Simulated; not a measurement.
# Sn8Ir2Ce3, PBE: a self-consistent calculation at fixed positions

Program: an electronic-structure code (development build), plane waves with its own PAW datasets. The cell is a known structure type with other elements put in, then strained and with its atoms displaced. It was generated, and needn't be a real material.

## Input

Lengths are in Å, energies in eV and positions fractional. Keys for the starting density, mixing and convergence are left out.

```yaml
crystal:
  lattice:
    - [4.528511, 0.015528, -0.021355]
    - [2.214925, -14.178517, -0.176071]
    - [0.021844, -0.053253, -4.524898]
  atoms:
    - { symbol: Sn, position: [0.404841, 0.184127, 0.016602] }
    - { symbol: Sn, position: [0.606127, 0.812994, 0.010906] }
    - { symbol: Sn, position: [0.41283, 0.093118, 0.504827] }
    - { symbol: Sn, position: [0.543763, 0.904974, 0.516073] }
    - { symbol: Sn, position: [0.258716, 0.547961, 0.987145] }
    - { symbol: Sn, position: [0.751831, 0.452476, 0.000185] }
    - { symbol: Ir, position: [0.134261, 0.724766, 0.998554] }
    - { symbol: Ir, position: [0.873674, 0.259656, 0.002402] }
    - { symbol: Ce, position: [0.009758, 0.001144, 0.008101] }
    - { symbol: Sn, position: [0.098485, 0.81454, 0.506367] }
    - { symbol: Sn, position: [0.892586, 0.19226, 0.515076] }
    - { symbol: Ce, position: [0.320948, 0.360845, 0.499235] }
    - { symbol: Ce, position: [0.695683, 0.625822, 0.530664] }
kpoints:
  mp_grid: { grid: [4, 2, 4], shift: [0.5, 0.0, 0.0] }
magnetization:
  spin_polarized: false
scf:
  occupations: { method: fermi_dirac }
  lower_state_search: "off"
hamiltonian:
  pseudopotentials: { kind: paw }
  xc: pbe
basis:
  ecutwfc: 420
```

## Result

- Free energy: -91790.4890 eV per cell, -7060.8068 eV per atom (its zero depends on the PAW datasets)
- Energy extrapolated to zero smearing: -91790.1143 eV per cell
- Valence electrons: 182
- k-points at the start of the run: 16
- Spin: not polarised

Electrons near each atom are the smooth valence density's integral over a sphere (radii in Å: Sn 1.40, Ir 1.40, Ce 1.40). The spheres may overlap, only waves up to 11 Å⁻¹ are summed, and the values aren't ionic charges.

| Atom | Electrons |
|---|---|
| Sn 1 | 12.79 |
| Sn 2 | 12.68 |
| Sn 3 | 12.79 |
| Sn 4 | 12.81 |
| Sn 5 | 12.63 |
| Sn 6 | 12.55 |
| Ir 7 | 16.24 |
| Ir 8 | 16.38 |
| Ce 9 | 9.37 |
| Sn 10 | 12.69 |
| Sn 11 | 12.83 |
| Ce 12 | 9.30 |
| Ce 13 | 9.30 |

Long-wave Fourier components of the smooth valence density, as its integral over the cell times exp(-iG·r), in electrons:

| h k l | d, Å | Re | Im |
|---|---|---|---|
| 0 1 0 | 14.183 | 9.88 | -0.85 |
| 0 2 0 | 7.091 | -27.0 | -2.75 |
| 0 3 0 | 4.728 | -29.4 | 3.39 |
| 0 0 1 | 4.524 | 19.3 | 2.83 |
| 1 0 0 | 4.477 | -0.03 | -2.20 |
| 1 1 0 | 4.467 | 4.41 | -2.69 |
| 0 1 1 | 4.340 | -24.7 | -0.73 |
| 0 1 -1 | 4.281 | -21.0 | 1.68 |
| 1 -1 0 | 4.095 | -17.7 | -1.83 |
| 1 2 0 | 4.073 | -27.8 | -3.37 |
| 0 2 1 | 3.855 | -5.66 | -2.32 |
| 0 2 -1 | 3.774 | -8.06 | -4.41 |
| 1 -2 0 | 3.551 | -5.59 | 0.07 |
| 0 4 0 | 3.546 | 8.27 | 1.54 |

This state isn't known to be the ground state.
